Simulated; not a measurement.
# Sn4Zn4Ba2, PBE: a self-consistent calculation at fixed positions

Program: an electronic-structure code (development build), plane waves with its own PAW datasets. The cell is strained, with displaced atoms. It was generated, and needn't be a real material.

## Input

Lengths are in Å, energies in eV and positions fractional. Keys for the starting density, mixing and convergence are left out.

```yaml
crystal:
  lattice:
    - [4.857942, 0.007927, -0.121092]
    - [0.007927, 4.712368, -0.107559]
    - [-0.292533, -0.259839, 10.642789]
  atoms:
    - { symbol: Sn, position: [0.991143, 0.481636, 0.870641] }
    - { symbol: Sn, position: [0.515784, 0.985764, 0.149574] }
    - { symbol: Zn, position: [0.004293, 0.45951, 0.638412] }
    - { symbol: Zn, position: [0.486185, 0.04965, 0.359375] }
    - { symbol: Ba, position: [0.039604, 0.561375, 0.272789] }
    - { symbol: Ba, position: [0.497268, 0.990005, 0.756803] }
    - { symbol: Sn, position: [0.996333, 0.964137, 0.48871] }
    - { symbol: Sn, position: [0.501314, 0.497856, 0.508727] }
    - { symbol: Zn, position: [0.961695, 0.985002, 0.994446] }
    - { symbol: Zn, position: [0.533517, 0.50555, 0.016032] }
kpoints:
  mp_grid: { grid: [4, 4, 2], shift: [0.0, 0.5, 0.0] }
magnetization:
  spin_polarized: false
scf:
  occupations: { method: cold, width: 0.0169 }
  lower_state_search: "off"
hamiltonian:
  pseudopotentials: { kind: paw }
  xc: pbe
basis:
  ecutwfc: 420
```

## Result

- Free energy: -49274.0810 eV per cell, -4927.4081 eV per atom (its zero depends on the PAW datasets)
- Energy extrapolated to zero smearing: -49274.0808 eV per cell
- Valence electrons: 124
- k-points at the start of the run: 16
- Spin: not polarised

Electrons near each atom are the smooth valence density's integral over a sphere (radii in Å: Sn 1.40, Zn 1.40, Ba 1.40). The spheres may overlap, only waves up to 11 Å⁻¹ are summed, and the values aren't ionic charges.

| Atom | Electrons |
|---|---|
| Sn 1 | 12.41 |
| Sn 2 | 12.49 |
| Zn 3 | 11.38 |
| Zn 4 | 11.61 |
| Ba 5 | 7.49 |
| Ba 6 | 7.42 |
| Sn 7 | 12.34 |
| Sn 8 | 12.35 |
| Zn 9 | 11.19 |
| Zn 10 | 11.19 |

Long-wave Fourier components of the smooth valence density, as its integral over the cell times exp(-iG·r), in electrons:

| h k l | d, Å | Re | Im |
|---|---|---|---|
| 0 0 1 | 10.623 | -2.15 | -2.09 |
| 0 0 2 | 5.312 | 22.3 | 1.99 |
| 1 0 0 | 4.853 | -0.17 | 3.79 |
| 0 1 0 | 4.708 | -0.05 | 0.35 |
| 1 0 -1 | 4.504 | 1.12 | -14.2 |
| 0 1 -1 | 4.382 | -2.70 | 21.9 |
| 1 0 1 | 4.329 | -1.34 | 26.3 |
| 0 1 1 | 4.231 | 3.56 | -17.8 |
| 1 0 -2 | 3.680 | 1.49 | -0.57 |
| 0 1 -2 | 3.609 | -4.72 | -1.21 |
| 0 0 3 | 3.541 | 1.04 | 0.84 |
| 1 0 2 | 3.493 | 4.29 | 10.9 |
| 0 1 2 | 3.444 | -1.56 | 5.30 |
| 1 1 0 | 3.382 | -7.82 | 3.69 |

This state isn't known to be the ground state.
